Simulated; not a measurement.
# VF3K, HSE06: a self-consistent calculation at fixed positions

Program: an electronic-structure code (development build), plane waves with its own PAW datasets. The cell is strained, with displaced atoms. It was generated, and needn't be a real material.

## Input

Lengths are in Å, energies in eV and positions fractional. Keys for the starting density, mixing and convergence are left out.

```yaml
crystal:
  lattice:
    - [4.145081, -0.005362, 0.010774]
    - [-0.005362, 4.141563, 0.009738]
    - [0.010774, 0.009738, 4.133624]
  atoms:
    - { symbol: V, position: [0.522119, 0.497245, 0.503994], spin: 2.0 }
    - { symbol: F, position: [0.512205, 0.477622, 0.00739] }
    - { symbol: F, position: [0.071213, 0.531974, 0.447116] }
    - { symbol: F, position: [0.528011, 0.990931, 0.523884] }
    - { symbol: K, position: [0.988765, 0.030028, 0.015869] }
kpoints:
  mp_grid: { grid: [2, 2, 2], shift: [0, 0, 0] }
magnetization:
  spin_polarized: true
scf:
  occupations: { method: fermi_dirac, width: 0.0465 }
hamiltonian:
  pseudopotentials: { kind: paw }
  xc: hse06
basis:
  ecutwfc: 420
```

## Result

The hybrid ran on the mesh above. Its free energy and density were then corrected to a 4×4×4 mesh, by adding the change that a PBE run showed between the two meshes.

- Free energy: -6880.6624 eV per cell, -1376.1325 eV per atom (its zero depends on the PAW datasets)
- Valence electrons: 43
- k-points at the start of the run: 8
- Spin: collinear
- Total spin moment of the cell: about 3.0 μB

Electrons near each atom are the smooth valence density's integral over a sphere (radii in Å: V 1.40, F 0.96, K 1.40). The spheres may overlap, only waves up to 11 Å⁻¹ are summed, and the values aren't ionic charges. The spin moments are the program's own, from other spheres that don't overlap.

| Atom | Electrons | Spin moment, μB |
|---|---|---|
| V 1 | 12.44 | 2.10 |
| F 2 | 6.78 | 0.03 |
| F 3 | 6.79 | 0.03 |
| F 4 | 6.78 | 0.03 |
| K 5 | 7.84 | 0.00 |

Long-wave Fourier components of the smooth valence density, as its integral over the cell times exp(-iG·r), in electrons:

| h k l | d, Å | Re | Im |
|---|---|---|---|
| 1 0 0 | 4.145 | -10.3 | 0.69 |
| 0 1 0 | 4.141 | -9.80 | -0.64 |
| 0 0 1 | 4.133 | -9.49 | -1.79 |
| 1 0 1 | 2.935 | 7.42 | -1.96 |
| 1 -1 0 | 2.934 | 7.66 | 1.41 |
| 0 1 1 | 2.933 | 7.53 | -0.76 |
| 1 1 0 | 2.926 | 8.76 | 2.75 |
| 1 0 -1 | 2.919 | 9.15 | 3.79 |
| 0 1 -1 | 2.919 | 7.13 | -5.03 |
| 1 1 1 | 2.396 | 10.8 | -2.50 |
| 1 -1 1 | 2.393 | 10.7 | -0.72 |
| 1 -1 -1 | 2.392 | 10.1 | -1.53 |
| 1 1 -1 | 2.380 | 9.03 | -2.69 |
| 2 0 0 | 2.072 | 19.6 | -6.61 |

This state isn't known to be the ground state. A hybrid can settle in a wrong state on a partly filled d or f shell, so these values are doubtful.
